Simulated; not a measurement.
# Sc2Ge2Au2, a composed functional: a self-consistent calculation at fixed positions

Program: an electronic-structure code (development build), plane waves with its own PAW datasets. The cell is strained, with displaced atoms. It was generated, and needn't be a real material.

## Input

Lengths are in Å, energies in eV and positions fractional. Keys for the starting density, mixing and convergence are left out.

```yaml
crystal:
  lattice:
    - [2.060022, 3.623927, -0.087754]
    - [-2.126009, 3.662025, -0.047641]
    - [-0.06374, -0.124214, 6.593245]
  atoms:
    - { symbol: Sc, position: [0.959173, 0.01746, 0.001487] }
    - { symbol: Sc, position: [0.929638, 0.039804, 0.468636] }
    - { symbol: Ge, position: [0.317864, 0.348752, 0.281324] }
    - { symbol: Ge, position: [0.727945, 0.610982, 0.771091] }
    - { symbol: Au, position: [0.335191, 0.363059, 0.688982] }
    - { symbol: Au, position: [0.658801, 0.718554, 0.182049] }
kpoints:
  mp_grid: { grid: [3, 3, 2], shift: [0, 0, 0] }
magnetization:
  spin_polarized: false
scf:
  occupations: { method: fermi_dirac }
hamiltonian:
  pseudopotentials: { kind: paw }
  xc:
    exchange: pbe
    correlation: pbe
    exx: { coeff: 0.34, omega: 0.294 }
basis:
  ecutwfc: 420
```

## Result

The hybrid ran on the mesh above. Its free energy and density were then corrected to a 5×5×3 mesh, by adding the change that a PBE run showed between the two meshes.

- Free energy: -39173.9355 eV per cell, -6528.9893 eV per atom (its zero depends on the PAW datasets)
- Valence electrons: 88
- k-points at the start of the run: 10
- Spin: not polarised

Electrons near each atom are the smooth valence density's integral over a sphere (radii in Å: Sc 1.40, Ge 1.40, Au 1.40). The spheres may overlap, only waves up to 11 Å⁻¹ are summed, and the values aren't ionic charges.

| Atom | Electrons |
|---|---|
| Sc 1 | 9.70 |
| Sc 2 | 9.70 |
| Ge 3 | 13.49 |
| Ge 4 | 13.49 |
| Au 5 | 18.33 |
| Au 6 | 18.35 |

Long-wave Fourier components of the smooth valence density, as the integral over the cell of the density times exp(-iG·r), in electrons:

| h k l | d, Å | Re | Im |
|---|---|---|---|
| 0 0 1 | 6.589 | 0.05 | -1.50 |
| 0 1 0 | 3.658 | -11.7 | -1.44 |
| 1 1 0 | 3.641 | -10.8 | 6.14 |
| 1 0 0 | 3.599 | -6.60 | 5.56 |
| 0 0 2 | 3.294 | -23.6 | -9.22 |
| 1 1 -1 | 3.239 | -0.27 | -13.9 |
| 1 0 -1 | 3.207 | -0.30 | 8.60 |
| 0 1 -1 | 3.200 | -2.59 | 20.4 |
| 0 1 1 | 3.196 | 7.42 | 3.39 |
| 1 1 1 | 3.137 | -3.11 | -8.27 |
| 1 0 1 | 3.112 | 1.71 | 11.8 |
| 1 1 -2 | 2.490 | 25.1 | -6.67 |
| 1 0 -2 | 2.474 | 20.4 | -4.22 |
| 0 1 -2 | 2.450 | 22.4 | -5.36 |

This state isn't known to be the ground state.
